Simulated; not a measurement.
# Mn2Cu2S4, r2SCAN: a self-consistent calculation at fixed positions

Program: an electronic-structure code (development build), plane waves with its own PAW datasets. The cell is a known structure type with other elements put in, at an estimated volume. It was generated, and needn't be a real material.

## Input

Lengths are in Å, energies in eV and positions fractional. Keys for the starting density, mixing and convergence are left out.

```yaml
crystal:
  lattice:
    - [0.0, 5.28763743, 0.0]
    - [5.28763743, 0.0, 0.0]
    - [2.64381821, 2.64381821, -5.17795171]
  atoms:
    - { symbol: Mn, position: [0.0, 0.0, 0.0] }
    - { symbol: Mn, position: [0.75, 0.25, 0.5] }
    - { symbol: Cu, position: [0.5, 0.5, 0.0] }
    - { symbol: Cu, position: [0.25, 0.75, 0.5] }
    - { symbol: S, position: [0.375, 0.397, 0.75] }
    - { symbol: S, position: [0.603, 0.125, 0.25] }
    - { symbol: S, position: [0.875, 0.853, 0.75] }
    - { symbol: S, position: [0.147, 0.625, 0.25] }
kpoints:
  mp_grid: { grid: [4, 4, 4], shift: [0.0, 0.0, 0.0] }
magnetization:
  spin_polarized: false
scf:
  occupations: { method: fermi_dirac }
  lower_state_search: "off"
hamiltonian:
  pseudopotentials: { kind: paw }
  xc: r2scan
basis:
  ecutwfc: 500
```

## Result

- Free energy: -24694.7014 eV per cell, -3086.8377 eV per atom (its zero depends on the PAW datasets)
- Energy extrapolated to zero smearing: -24694.6150 eV per cell
- Valence electrons: 92
- k-points at the start of the run: 13
- Spin: not polarised

Electrons near each atom are the smooth valence density's integral over a sphere (radii in Å: Mn 1.40, Cu 1.40, S 1.32). The spheres may overlap, only waves up to 11 Å⁻¹ are summed, and the values aren't ionic charges.

| Atom | Electrons |
|---|---|
| Mn 1 | 14.48 |
| Mn 2 | 14.48 |
| Cu 3 | 19.09 |
| Cu 4 | 19.09 |
| S 5 | 5.52 |
| S 6 | 5.52 |
| S 7 | 5.52 |
| S 8 | 5.52 |

Long-wave Fourier components of the smooth valence density, as its integral over the cell times exp(-iG·r), in electrons:

| h k l | d, Å | Re | Im |
|---|---|---|---|
| 0 1 0 | 4.709 | -5.02 | 5.02 |
| 0 1 1 | 4.709 | -5.02 | -5.02 |
| 1 0 0 | 4.709 | -5.02 | -5.02 |
| 1 0 1 | 4.709 | -5.02 | 5.02 |
| 1 -1 1 | 3.031 | 50.0 | 10.6 |
| 1 -1 -1 | 3.031 | 50.0 | -10.6 |
| 1 1 0 | 3.031 | 50.0 | 10.6 |
| 1 1 2 | 3.031 | 50.0 | -10.6 |
| 0 1 -1 | 2.890 | -3.73 | -3.73 |
| 1 0 -1 | 2.890 | -3.73 | 3.73 |
| 0 1 2 | 2.890 | -3.73 | 3.73 |
| 1 0 2 | 2.890 | -3.73 | -3.73 |
| 0 2 1 | 2.644 | 38.5 | 0.00 |
| 2 0 1 | 2.644 | 38.5 | 0.00 |

This state isn't known to be the ground state.
